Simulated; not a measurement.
# Dy2Ge2Al2, PBE with spin-orbit coupling: a self-consistent calculation at fixed positions

Program: an electronic-structure code (development build), plane waves with its own PAW datasets. The cell is a known structure type with other elements put in, at an estimated volume. It was generated, and needn't be a real material.

## Input

Lengths are in Å, energies in eV and positions fractional. Keys for the starting density, mixing and convergence are left out.

```yaml
crystal:
  lattice:
    - [4.00247015, 0.0, 0.0]
    - [2.00123508, -5.15822905, 0.0]
    - [0.0, 0.0, -5.69638446]
  atoms:
    - { symbol: Dy, position: [0.3099, 0.3802, 0.75], spin: 5, spin_axis: [1.0, 0.0, 0.0] }
    - { symbol: Dy, position: [0.6901, 0.6198, 0.25], spin: 5, spin_axis: [1.0, 0.0, 0.0] }
    - { symbol: Ge, position: [0.6058, 0.7884, 0.75] }
    - { symbol: Ge, position: [0.3942, 0.2116, 0.25] }
    - { symbol: Al, position: [0.0, 0.0, 0.0] }
    - { symbol: Al, position: [0.0, 0.0, 0.5] }
kpoints:
  mp_grid: { grid: [5, 4, 3], shift: [0.5, 0.5, 0.0] }
magnetization:
  noncollinear: true
  spin_orbit: true
scf:
  occupations: { method: fermi_dirac }
hamiltonian:
  pseudopotentials: { kind: paw_fr }
  xc: pbe
basis:
  ecutwfc: 420
```

## Result

- Free energy: -30903.7445 eV per cell, -5150.6241 eV per atom (its zero depends on the PAW datasets)
- Energy extrapolated to zero smearing: -30903.5773 eV per cell
- Valence electrons: 74
- k-points at the start of the run: 20
- Spin: spinor wavefunctions
- Total spin moment of the cell: about (7.6, -5.1, 0.0) μB

Electrons near each atom are the smooth valence density's integral over a sphere (radii in Å: Dy 1.40, Ge 1.40, Al 1.40). The spheres may overlap, only waves up to 11 Å⁻¹ are summed, and the values aren't ionic charges. The spin moments are the program's own, under a smooth weight round each atom that overlaps its neighbours', so an atom can show some of a neighbour's spin and they needn't add up to the total.

| Atom | Electrons | Spin moment (x, y, z), μB |
|---|---|---|
| Dy 1 | 17.88 | 3.70, -2.45, 0.00 |
| Dy 2 | 17.88 | 3.70, -2.45, 0.00 |
| Ge 3 | 13.14 | -0.01, 0.00, 0.00 |
| Ge 4 | 13.14 | -0.01, 0.00, 0.00 |
| Al 5 | 2.19 | -0.01, 0.01, 0.00 |
| Al 6 | 2.19 | -0.01, 0.01, 0.00 |

Long-wave Fourier components of the smooth valence density, as its integral over the cell times exp(-iG·r), in electrons:

| h k l | d, Å | Re | Im |
|---|---|---|---|
| 0 1 0 | 5.158 | -15.0 | 0.00 |
| 0 1 1 | 3.824 | -1.25 | 0.00 |
| 0 1 -1 | 3.824 | 1.25 | 0.00 |
| 1 0 0 | 3.732 | -25.6 | 0.00 |
| 1 1 0 | 3.732 | -25.6 | 0.00 |
| 1 0 1 | 3.121 | 11.7 | 0.00 |
| 1 0 -1 | 3.121 | -11.7 | 0.00 |
| 1 1 1 | 3.121 | -11.7 | 0.00 |
| 1 1 -1 | 3.121 | 11.7 | 0.00 |
| 0 0 2 | 2.848 | -42.2 | 0.00 |
| 1 2 0 | 2.608 | 28.0 | 0.00 |
| 1 -1 0 | 2.608 | 28.0 | 0.00 |
| 0 2 0 | 2.579 | -13.9 | 0.00 |
| 0 1 2 | 2.493 | 11.9 | 0.00 |

This state isn't known to be the ground state. An open f shell has many self-consistent states, and a run often ends in a higher one.
